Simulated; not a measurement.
# Li4H4Rh, a composed functional: a self-consistent calculation at fixed positions

Program: an electronic-structure code (development build), plane waves with its own PAW datasets. The cell is a slab in vacuum. It was generated, and needn't be a real material.

## Input

Lengths are in Å, energies in eV and positions fractional. Keys for the starting density, mixing and convergence are left out.

```yaml
crystal:
  lattice:
    - [4.120633, 0.0, 0.0]
    - [-2.035341, -4.423757, 0.0]
    - [0.0, 0.0, 20.87808009]
  atoms:
    - { symbol: Li, position: [0.468755, 0.612438, 0.49461705] }
    - { symbol: Li, position: [0.771722, 0.191292, 0.53843815] }
    - { symbol: Li, position: [0.854056, 0.397672, 0.41862923] }
    - { symbol: Li, position: [0.107139, 0.837406, 0.58616824] }
    - { symbol: H, position: [0.321843, 0.34802, 0.40712556] }
    - { symbol: H, position: [0.574812, 0.784434, 0.59287444] }
    - { symbol: H, position: [0.003503, 0.644927, 0.50286901] }
    - { symbol: H, position: [0.298562, 0.236108, 0.53215646] }
    - { symbol: Rh, position: [0.16099, 0.008704, 0.45685591] }
kpoints:
  mp_grid: { grid: [5, 4, 1], shift: [0.5, 0.5, 0.0] }
magnetization:
  spin_polarized: false
scf:
  occupations: { method: methfessel_paxton, width: 0.1128 }
  lower_state_search: "off"
hamiltonian:
  pseudopotentials: { kind: paw }
  xc: { exchange: { rpw86: 0.85, b88: 0.15 }, correlation: pbe }
efield:
  axis: 3
  dipole_correction: true
basis:
  ecutwfc: 420
```

## Result

- Free energy: -7332.3742 eV per cell, -814.7082 eV per atom (its zero depends on the PAW datasets)
- Energy extrapolated to zero smearing: -7332.3730 eV per cell
- Valence electrons: 33
- k-points at the start of the run: 10
- Spin: not polarised

Electrons near each atom are the smooth valence density's integral over a sphere (radii in Å: Li 1.40, H 0.66, Rh 1.40). The spheres may overlap, only waves up to 11 Å⁻¹ are summed, and the values aren't ionic charges.

| Atom | Electrons |
|---|---|
| Li 1 | 2.83 |
| Li 2 | 2.69 |
| Li 3 | 2.62 |
| Li 4 | 2.60 |
| H 5 | 0.65 |
| H 6 | 0.62 |
| H 7 | 0.68 |
| H 8 | 0.66 |
| Rh 9 | 16.17 |

Long-wave Fourier components of the smooth valence density, as its integral over the cell times exp(-iG·r), in electrons:

| h k l | d, Å | Re | Im |
|---|---|---|---|
| 0 0 1 | 20.878 | -30.8 | -3.63 |
| 0 0 2 | 10.439 | 24.8 | 6.82 |
| 0 0 3 | 6.959 | -16.7 | -9.20 |
| 0 0 4 | 5.220 | 8.49 | 10.5 |
| 0 1 0 | 4.424 | 11.5 | -0.77 |
| 0 1 1 | 4.328 | -13.0 | -0.75 |
| 0 1 -1 | 4.328 | -8.88 | 2.35 |
| 0 0 5 | 4.176 | -1.73 | -10.8 |
| 0 1 2 | 4.073 | 12.7 | 2.36 |
| 0 1 -2 | 4.073 | 6.11 | -4.06 |
| 1 0 0 | 3.743 | 6.94 | -9.80 |
| 0 1 3 | 3.733 | -10.3 | -4.19 |
| 0 1 -3 | 3.733 | -3.84 | 5.81 |
| 1 -1 0 | 3.727 | 5.88 | -9.93 |

This state isn't known to be the ground state.
